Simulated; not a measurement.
# CH4, a composed functional: a self-consistent calculation at fixed positions

Program: an electronic-structure code (development build), plane waves with its own PAW datasets. The system is an isolated atom, molecule or cluster in a periodic box.

## Input

Lengths are in Å, energies in eV and positions fractional. Keys for the starting density, mixing and convergence are left out.

```yaml
crystal:
  lattice:
    - [10.726988, 0.0, 0.0]
    - [0.0, 10.605248, 0.0]
    - [0.0, 0.0, 10.864993]
  atoms:
    - { symbol: C, position: [0.480746861, 0.519010719, 0.519797385] }
    - { symbol: H, position: [0.471720839, 0.430070991, 0.524303891] }
    - { symbol: H, position: [0.42519013, 0.569929009, 0.580210573] }
    - { symbol: H, position: [0.46859359, 0.556413294, 0.419789427] }
    - { symbol: H, position: [0.57480987, 0.546018972, 0.539575349] }
kpoints:
  mp_grid: { grid: [1, 1, 1], shift: [0.0, 0.0, 0.0] }
magnetization:
  spin_polarized: false
scf:
  occupations: { method: fermi_dirac }
  lower_state_search: "off"
hamiltonian:
  pseudopotentials: { kind: paw }
  xc: { exchange: { slater: 0.37, rpbe: 0.63 }, correlation: pbesol }
basis:
  ecutwfc: 420
```

## Result

- Free energy: -311.0912 eV per cell, -62.2182 eV per atom (its zero depends on the PAW datasets)
- Energy extrapolated to zero smearing: -311.0912 eV per cell
- Valence electrons: 8
- k-points at the start of the run: 1
- Spin: not polarised

Electrons near each atom are the smooth valence density's integral over a sphere (radii in Å: C 1.06, H 0.66). The spheres may overlap, only waves up to 11 Å⁻¹ are summed, and the values aren't ionic charges.

| Atom | Electrons |
|---|---|
| C 1 | 4.76 |
| H 2 | 1.07 |
| H 3 | 0.93 |
| H 4 | 0.78 |
| H 5 | 0.89 |

Long-wave Fourier components of the smooth valence density, as its integral over the cell times exp(-iG·r), in electrons:

| h k l | d, Å | Re | Im |
|---|---|---|---|
| 0 0 1 | 10.865 | -7.41 | 0.85 |
| 1 0 0 | 10.727 | -7.43 | -0.83 |
| 0 1 0 | 10.605 | -7.40 | 1.06 |
| 1 0 1 | 7.633 | 6.98 | -0.03 |
| 1 0 -1 | 7.633 | 6.81 | 1.50 |
| 0 1 1 | 7.589 | 6.77 | -1.72 |
| 0 1 -1 | 7.589 | 6.95 | -0.15 |
| 1 1 0 | 7.542 | 6.99 | -0.21 |
| 1 -1 0 | 7.542 | 6.77 | 1.70 |
| 1 1 1 | 6.196 | -6.47 | 0.90 |
| 1 1 -1 | 6.196 | -6.47 | -0.55 |
| 1 -1 1 | 6.196 | -6.45 | -0.82 |
| 1 -1 -1 | 6.196 | -6.16 | -2.19 |
| 0 0 2 | 5.433 | 5.88 | -1.51 |

This state isn't known to be the ground state.
